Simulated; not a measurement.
# BaP2Tb2Si2, r2SCAN: a self-consistent calculation at fixed positions

Program: an electronic-structure code (development build), plane waves with its own PAW datasets. The cell is a known structure type with other elements put in, at an estimated volume. It was generated, and needn't be a real material.

## Input

Lengths are in Å, energies in eV and positions fractional. Keys for the starting density, mixing and convergence are left out.

```yaml
crystal:
  lattice:
    - [2.47321593, 4.28373022, 0.0]
    - [-2.47321593, 4.28373022, 0.0]
    - [-2.47321593, 1.42790676, 9.38287715]
  atoms:
    - { symbol: Ba, position: [0.0, 0.0, 0.0] }
    - { symbol: P, position: [0.86439, 0.27122, 0.59317] }
    - { symbol: P, position: [0.13561, 0.72878, 0.40683] }
    - { symbol: Tb, position: [0.42941, 0.14118, 0.28823] }
    - { symbol: Tb, position: [0.57059, 0.85882, 0.71177] }
    - { symbol: Si, position: [0.7579, 0.4842, 0.2737] }
    - { symbol: Si, position: [0.2421, 0.5158, 0.7263] }
kpoints:
  mp_grid: { grid: [4, 5, 2], shift: [0.5, 0.5, 0.0] }
magnetization:
  spin_polarized: false
scf:
  occupations: { method: fermi_dirac }
  lower_state_search: standard
hamiltonian:
  pseudopotentials: { kind: paw }
  xc: r2scan
basis:
  ecutwfc: 500
```

## Result

- Free energy: -28662.8917 eV per cell, -4094.6988 eV per atom (its zero depends on the PAW datasets)
- Energy extrapolated to zero smearing: -28662.6982 eV per cell
- Valence electrons: 66
- k-points at the start of the run: 20
- Spin: not polarised

Electrons near each atom are the smooth valence density's integral over a sphere (radii in Å: Ba 1.40, P 1.39, Tb 1.40, Si 1.40). The spheres may overlap, only waves up to 11 Å⁻¹ are summed, and the values aren't ionic charges.

| Atom | Electrons |
|---|---|
| Ba 1 | 7.32 |
| P 2 | 4.12 |
| P 3 | 4.12 |
| Tb 4 | 16.83 |
| Tb 5 | 16.83 |
| Si 6 | 3.05 |
| Si 7 | 3.05 |

Long-wave Fourier components of the smooth valence density, as its integral over the cell times exp(-iG·r), in electrons:

| h k l | d, Å | Re | Im |
|---|---|---|---|
| 0 0 1 | 9.383 | -8.43 | 0.00 |
| 0 0 2 | 4.691 | -22.8 | 0.00 |
| 1 1 0 | 4.235 | -16.1 | 0.00 |
| 0 1 1 | 4.235 | -16.1 | 0.00 |
| 1 0 0 | 4.235 | -16.1 | 0.00 |
| 0 1 0 | 4.098 | 18.1 | 0.00 |
| 1 1 1 | 4.098 | 18.1 | 0.00 |
| 1 0 -1 | 4.098 | 18.1 | 0.00 |
| 0 1 2 | 3.659 | -2.22 | 0.00 |
| 1 0 1 | 3.659 | -2.23 | 0.00 |
| 1 1 -1 | 3.659 | -2.23 | 0.00 |
| 0 1 -1 | 3.409 | 18.0 | 0.00 |
| 1 0 -2 | 3.409 | 18.0 | 0.00 |
| 1 1 2 | 3.409 | 18.0 | 0.00 |

This state isn't known to be the ground state.
